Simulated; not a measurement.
# Bi2CoO4, r2SCAN +U: a self-consistent calculation at fixed positions

Program: an electronic-structure code (development build), plane waves with its own PAW datasets. The cell is a known structure type with other elements put in, at an estimated volume. It was generated, and needn't be a real material.

## Input

Lengths are in Å, energies in eV and positions fractional. Keys for the starting density, mixing and convergence are left out.

```yaml
crystal:
  lattice:
    - [0.0, 3.84755986, 0.0]
    - [3.84755986, 0.0, 0.0]
    - [1.92377993, 1.92377993, -6.24089186]
  atoms:
    - { symbol: Bi, position: [0.355, 0.355, 0.29] }
    - { symbol: Bi, position: [0.645, 0.645, 0.71] }
    - { symbol: Co, position: [0.0, 0.0, 0.0] }
    - { symbol: O, position: [0.5, 0.0, 0.0] }
    - { symbol: O, position: [0.0, 0.5, 0.0] }
    - { symbol: O, position: [0.152, 0.152, 0.696] }
    - { symbol: O, position: [0.848, 0.848, 0.304] }
kpoints:
  mp_grid: { grid: [5, 5, 3], shift: [0.0, 0.0, 0.0] }
magnetization:
  spin_polarized: true
scf:
  occupations: { method: fermi_dirac }
hamiltonian:
  pseudopotentials: { kind: paw }
  xc: r2scan
  hubbard:
    projectors: all-electron-ortho-atomic
    sites: [{ species: Co, l: d, u_eff: 5.88 }]
basis:
  ecutwfc: 500
```

## Result

- Free energy: -32221.9456 eV per cell, -4603.1351 eV per atom (its zero depends on the PAW datasets)
- Energy extrapolated to zero smearing: -32221.9312 eV per cell
- Valence electrons: 71
- k-points at the start of the run: 24
- Spin: collinear
- Total spin moment of the cell: about 2.7 μB

Electrons near each atom are the smooth valence density's integral over a sphere (radii in Å: Bi 1.40, Co 1.39, O 0.95). The spheres may overlap, only waves up to 11 Å⁻¹ are summed, and the values aren't ionic charges. The spin moments are the program's own, from other spheres that don't overlap.

| Atom | Electrons | Spin moment, μB |
|---|---|---|
| Bi 1 | 12.45 | 0.01 |
| Bi 2 | 12.45 | 0.01 |
| Co 3 | 17.79 | 2.39 |
| O 4 | 5.72 | 0.01 |
| O 5 | 5.72 | 0.01 |
| O 6 | 5.62 | -0.01 |
| O 7 | 5.62 | -0.01 |

Eigenvalues of the Hubbard occupation matrices (spin up; spin down):

- Co 3 3d: 0.93 0.94 0.99 0.99 1.00; 0.05 0.14 0.15 0.98 0.99

Long-wave Fourier components of the smooth valence density, as its integral over the cell times exp(-iG·r), in electrons:

| h k l | d, Å | Re | Im |
|---|---|---|---|
| 0 0 1 | 6.241 | 17.0 | 0.00 |
| 0 1 0 | 3.677 | 7.90 | 0.00 |
| 0 1 1 | 3.677 | 7.92 | 0.00 |
| 1 0 0 | 3.677 | 7.90 | 0.00 |
| 1 0 1 | 3.677 | 7.92 | 0.00 |
| 0 0 2 | 3.120 | 0.54 | 0.00 |
| 0 1 2 | 2.825 | 17.2 | 0.00 |
| 0 1 -1 | 2.825 | 17.1 | 0.00 |
| 1 0 2 | 2.825 | 17.2 | 0.00 |
| 1 0 -1 | 2.825 | 17.1 | 0.00 |
| 1 1 1 | 2.721 | 25.9 | 0.00 |
| 1 -1 0 | 2.721 | 25.8 | 0.00 |
| 1 1 0 | 2.494 | -2.41 | 0.00 |
| 1 1 2 | 2.494 | -2.37 | 0.00 |

This state isn't known to be the ground state.
